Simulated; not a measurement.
# OsK2Au6H4, r2SCAN: a self-consistent calculation at fixed positions

Program: an electronic-structure code (development build), plane waves with its own PAW datasets. The cell is a known structure type with other elements put in, at an estimated volume. It was generated, and needn't be a real material.

## Input

Lengths are in Å, energies in eV and positions fractional. Keys for the starting density, mixing and convergence are left out.

```yaml
crystal:
  lattice:
    - [0.0, 6.334399, 0.0]
    - [6.334399, 0.0, 0.0]
    - [3.1672, 3.1672, -5.339716]
  atoms:
    - { symbol: Os, position: [0.5, 0.5, 0.0] }
    - { symbol: K, position: [0.25, 0.75, 0.5] }
    - { symbol: K, position: [0.75, 0.25, 0.5] }
    - { symbol: Au, position: [0.3147, 0.3147, 0.3706] }
    - { symbol: Au, position: [0.6853, 0.6853, 0.6294] }
    - { symbol: Au, position: [0.752, 0.752, 0.0] }
    - { symbol: Au, position: [0.752, 0.248, 0.0] }
    - { symbol: Au, position: [0.248, 0.248, 0.0] }
    - { symbol: Au, position: [0.248, 0.752, 0.0] }
    - { symbol: H, position: [0.874797, 0.874797, 0.0] }
    - { symbol: H, position: [0.874797, 0.125203, 0.0] }
    - { symbol: H, position: [0.125203, 0.125203, 0.0] }
    - { symbol: H, position: [0.125203, 0.874797, 0.0] }
kpoints:
  mp_grid: { grid: [4, 4, 4], shift: [0.0, 0.0, 0.0] }
magnetization:
  spin_polarized: false
scf:
  occupations: { method: fermi_dirac }
  lower_state_search: "off"
hamiltonian:
  pseudopotentials: { kind: paw }
  xc: r2scan
basis:
  ecutwfc: 500
```

## Result

- Free energy: -93488.1443 eV per cell, -7191.3957 eV per atom (its zero depends on the PAW datasets)
- Energy extrapolated to zero smearing: -93488.0510 eV per cell
- Valence electrons: 152
- k-points at the start of the run: 13
- Spin: not polarised

Electrons near each atom are the smooth valence density's integral over a sphere (radii in Å: Os 1.40, K 1.40, Au 1.40, H 0.66). The spheres may overlap, only waves up to 11 Å⁻¹ are summed, and the values aren't ionic charges.

| Atom | Electrons |
|---|---|
| Os 1 | 17.94 |
| K 2 | 7.89 |
| K 3 | 7.89 |
| Au 4 | 18.71 |
| Au 5 | 18.71 |
| Au 6 | 18.73 |
| Au 7 | 18.73 |
| Au 8 | 18.73 |
| Au 9 | 18.73 |
| H 10 | 1.71 |
| H 11 | 1.71 |
| H 12 | 1.71 |
| H 13 | 1.71 |

Long-wave Fourier components of the smooth valence density, as its integral over the cell times exp(-iG·r), in electrons:

| h k l | d, Å | Re | Im |
|---|---|---|---|
| 0 1 0 | 5.448 | -22.8 | 0.00 |
| 0 1 1 | 5.448 | -22.8 | 0.00 |
| 1 0 0 | 5.448 | -22.8 | 0.00 |
| 1 0 1 | 5.448 | -22.8 | 0.00 |
| 0 0 1 | 5.340 | 44.7 | 0.00 |
| 1 -1 0 | 4.479 | 30.7 | 0.00 |
| 1 1 1 | 4.479 | 30.7 | 0.00 |
| 1 1 2 | 3.432 | 5.10 | 0.00 |
| 1 -1 1 | 3.432 | 5.10 | 0.00 |
| 1 -1 -1 | 3.432 | 5.10 | 0.00 |
| 1 1 0 | 3.432 | 5.10 | 0.00 |
| 0 2 1 | 3.167 | -4.59 | 0.00 |
| 2 0 1 | 3.167 | -4.59 | 0.00 |
| 0 1 2 | 3.103 | 15.9 | 0.00 |

This state isn't known to be the ground state.
